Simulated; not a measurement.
# KCl2, r2SCAN: a self-consistent calculation at fixed positions

Program: an electronic-structure code (development build), plane waves with its own PAW datasets. The cell is a known structure type with other elements put in, then strained and with its atoms displaced. It was generated, and needn't be a real material.

## Input

Lengths are in Å, energies in eV and positions fractional. Keys for the starting density, mixing and convergence are left out.

```yaml
crystal:
  lattice:
    - [-0.080275, 3.727232, 3.767858]
    - [3.797763, -0.036602, 3.724185]
    - [3.757481, 3.643278, 0.00368]
  atoms:
    - { symbol: K, position: [0.058678, 0.005354, 0.852024] }
    - { symbol: Cl, position: [0.215998, 0.210865, 0.290021] }
    - { symbol: Cl, position: [0.760026, 0.674988, 0.763598] }
kpoints:
  mp_grid: { grid: [4, 4, 4], shift: [0.5, 0.0, 0.0] }
magnetization:
  spin_polarized: false
scf:
  occupations: { method: fermi_dirac, width: 0.126 }
  lower_state_search: "off"
hamiltonian:
  pseudopotentials: { kind: paw }
  xc: r2scan
basis:
  ecutwfc: 500
```

## Result

- Free energy: -3712.2282 eV per cell, -1237.4094 eV per atom (its zero depends on the PAW datasets)
- Energy extrapolated to zero smearing: -3712.0901 eV per cell
- Valence electrons: 23
- k-points at the start of the run: 32
- Spin: not polarised

Electrons near each atom are the smooth valence density's integral over a sphere (radii in Å: K 1.40, Cl 1.28). The spheres may overlap, only waves up to 11 Å⁻¹ are summed, and the values aren't ionic charges.

| Atom | Electrons |
|---|---|
| K 1 | 7.94 |
| Cl 2 | 6.10 |
| Cl 3 | 6.04 |

Long-wave Fourier components of the smooth valence density, as its integral over the cell times exp(-iG·r), in electrons:

| h k l | d, Å | Re | Im |
|---|---|---|---|
| 1 0 0 | 4.415 | 7.53 | -2.26 |
| 0 1 0 | 4.347 | 5.42 | -0.63 |
| 1 1 1 | 4.292 | 6.14 | 3.41 |
| 0 0 1 | 4.285 | 3.01 | 5.30 |
| 0 1 1 | 3.816 | -5.06 | 3.04 |
| 1 1 0 | 3.744 | -2.67 | -6.16 |
| 1 0 1 | 3.702 | -3.86 | 4.01 |
| 1 -1 0 | 2.701 | 9.76 | -3.08 |
| 1 0 -1 | 2.686 | 6.73 | -2.99 |
| 1 2 1 | 2.659 | 8.49 | 5.39 |
| 2 1 1 | 2.649 | 9.73 | 2.59 |
| 0 1 -1 | 2.616 | 7.30 | -0.79 |
| 1 1 2 | 2.616 | 5.97 | 4.88 |
| 1 -1 -1 | 2.321 | -0.24 | -3.43 |

This state isn't known to be the ground state.
